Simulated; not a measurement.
# CH2F2, r2SCAN: a self-consistent calculation at fixed positions

Program: an electronic-structure code (development build), plane waves with its own PAW datasets. The system is an isolated atom, molecule or cluster in a periodic box.

## Input

Lengths are in Å, energies in eV and positions fractional. Keys for the starting density, mixing and convergence are left out.

```yaml
crystal:
  lattice:
    - [9.436129, 0.0, 0.0]
    - [0.0, 9.549715, 0.0]
    - [0.0, 0.0, 9.476088]
  atoms:
    - { symbol: C, position: [0.487655446, 0.508451898, 0.497453704] }
    - { symbol: H, position: [0.427607366, 0.565057943, 0.579683141] }
    - { symbol: F, position: [0.56615507, 0.417076254, 0.57932766] }
    - { symbol: F, position: [0.577903217, 0.582923746, 0.420316859] }
    - { symbol: H, position: [0.422096783, 0.442533909, 0.435404094] }
kpoints:
  mp_grid: { grid: [1, 1, 1], shift: [0.0, 0.0, 0.0] }
magnetization:
  spin_polarized: false
scf:
  occupations: { method: cold, width: 0.0739 }
  lower_state_search: "off"
hamiltonian:
  pseudopotentials: { kind: paw }
  xc: r2scan
basis:
  ecutwfc: 500
```

## Result

- Free energy: -1902.1643 eV per cell, -380.4329 eV per atom (its zero depends on the PAW datasets)
- Energy extrapolated to zero smearing: -1902.1643 eV per cell
- Valence electrons: 20
- k-points at the start of the run: 1
- Spin: not polarised

Electrons near each atom are the smooth valence density's integral over a sphere (radii in Å: C 1.06, H 0.66, F 0.96). The spheres may overlap, only waves up to 11 Å⁻¹ are summed, and the values aren't ionic charges.

| Atom | Electrons |
|---|---|
| C 1 | 5.26 |
| H 2 | 0.88 |
| F 3 | 6.85 |
| F 4 | 6.89 |
| H 5 | 0.94 |

Long-wave Fourier components of the smooth valence density, as its integral over the cell times exp(-iG·r), in electrons:

| h k l | d, Å | Re | Im |
|---|---|---|---|
| 0 1 0 | 9.550 | -17.3 | 0.21 |
| 0 0 1 | 9.476 | -17.4 | 0.03 |
| 1 0 0 | 9.436 | -17.7 | 5.00 |
| 0 1 1 | 6.726 | 18.1 | -0.20 |
| 0 1 -1 | 6.726 | 12.1 | -0.17 |
| 1 1 0 | 6.712 | 15.1 | -4.22 |
| 1 -1 0 | 6.712 | 15.5 | -4.04 |
| 1 0 1 | 6.686 | 15.6 | -4.34 |
| 1 0 -1 | 6.686 | 15.2 | -4.08 |
| 1 1 1 | 5.477 | -16.0 | 5.15 |
| 1 1 -1 | 5.477 | -10.4 | 1.96 |
| 1 -1 1 | 5.477 | -11.1 | 2.00 |
| 1 -1 -1 | 5.477 | -15.9 | 4.78 |
| 0 2 0 | 4.775 | 10.6 | -0.34 |

This state isn't known to be the ground state.
